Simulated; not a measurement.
# HgAg2Pb4, a composed functional: a self-consistent calculation at fixed positions

Program: an electronic-structure code (development build), plane waves with its own PAW datasets. The cell is a known structure type with other elements put in, at an estimated volume, with no exact symmetry. It was generated, and needn't be a real material.

## Input

Lengths are in Å, energies in eV and positions fractional. Keys for the starting density, mixing and convergence are left out.

```yaml
crystal:
  lattice:
    - [5.96444603, -0.01632556, -0.05322538]
    - [-0.01632556, 5.88307664, 0.07713381]
    - [-0.05322538, 0.07713381, 5.96661833]
  atoms:
    - { symbol: Hg, position: [0.981006, 0.978101, 0.979238] }
    - { symbol: Ag, position: [0.947254, 0.489065, 0.524705] }
    - { symbol: Ag, position: [0.48463, 0.983733, 0.511457] }
    - { symbol: Pb, position: [0.248909, 0.293381, 0.234353] }
    - { symbol: Pb, position: [0.248435, 0.743228, 0.760521] }
    - { symbol: Pb, position: [0.751713, 0.759011, 0.217693] }
    - { symbol: Pb, position: [0.730887, 0.258096, 0.754322] }
kpoints:
  mp_grid: { grid: [3, 3, 3], shift: [0.0, 0.5, 0.0] }
magnetization:
  spin_polarized: false
scf:
  occupations: { method: fermi_dirac }
  lower_state_search: "off"
hamiltonian:
  pseudopotentials: { kind: paw }
  xc: { exchange: b88, correlation: pbe }
basis:
  ecutwfc: 420
```

## Result

- Free energy: -76866.5318 eV per cell, -10980.9331 eV per atom (its zero depends on the PAW datasets)
- Energy extrapolated to zero smearing: -76866.4558 eV per cell
- Valence electrons: 114
- k-points at the start of the run: 14
- Spin: not polarised

Electrons near each atom are the smooth valence density's integral over a sphere (radii in Å: Hg 1.40, Ag 1.40, Pb 1.40). The spheres may overlap, only waves up to 11 Å⁻¹ are summed, and the values aren't ionic charges.

| Atom | Electrons |
|---|---|
| Hg 1 | 19.08 |
| Ag 2 | 18.40 |
| Ag 3 | 18.28 |
| Pb 4 | 11.97 |
| Pb 5 | 12.21 |
| Pb 6 | 12.25 |
| Pb 7 | 12.31 |

Long-wave Fourier components of the smooth valence density, as its integral over the cell times exp(-iG·r), in electrons:

| h k l | d, Å | Re | Im |
|---|---|---|---|
| 0 0 1 | 5.964 | -11.7 | 6.41 |
| 1 0 0 | 5.964 | 15.4 | 5.88 |
| 0 1 0 | 5.881 | 13.7 | 3.38 |
| 1 0 -1 | 4.255 | 17.3 | -2.86 |
| 0 1 1 | 4.243 | 15.0 | 4.95 |
| 1 -1 0 | 4.199 | -14.7 | -2.34 |
| 1 0 1 | 4.180 | 15.2 | 0.90 |
| 1 1 0 | 4.177 | -13.6 | -0.59 |
| 0 1 -1 | 4.135 | 14.8 | 1.12 |
| 1 -1 -1 | 3.484 | 38.1 | 38.3 |
| 1 1 1 | 3.431 | 39.8 | 43.9 |
| 1 1 -1 | 3.412 | 35.0 | -19.9 |
| 1 -1 1 | 3.384 | 46.2 | -30.4 |
| 0 0 2 | 2.982 | 7.48 | -5.46 |

This state isn't known to be the ground state.
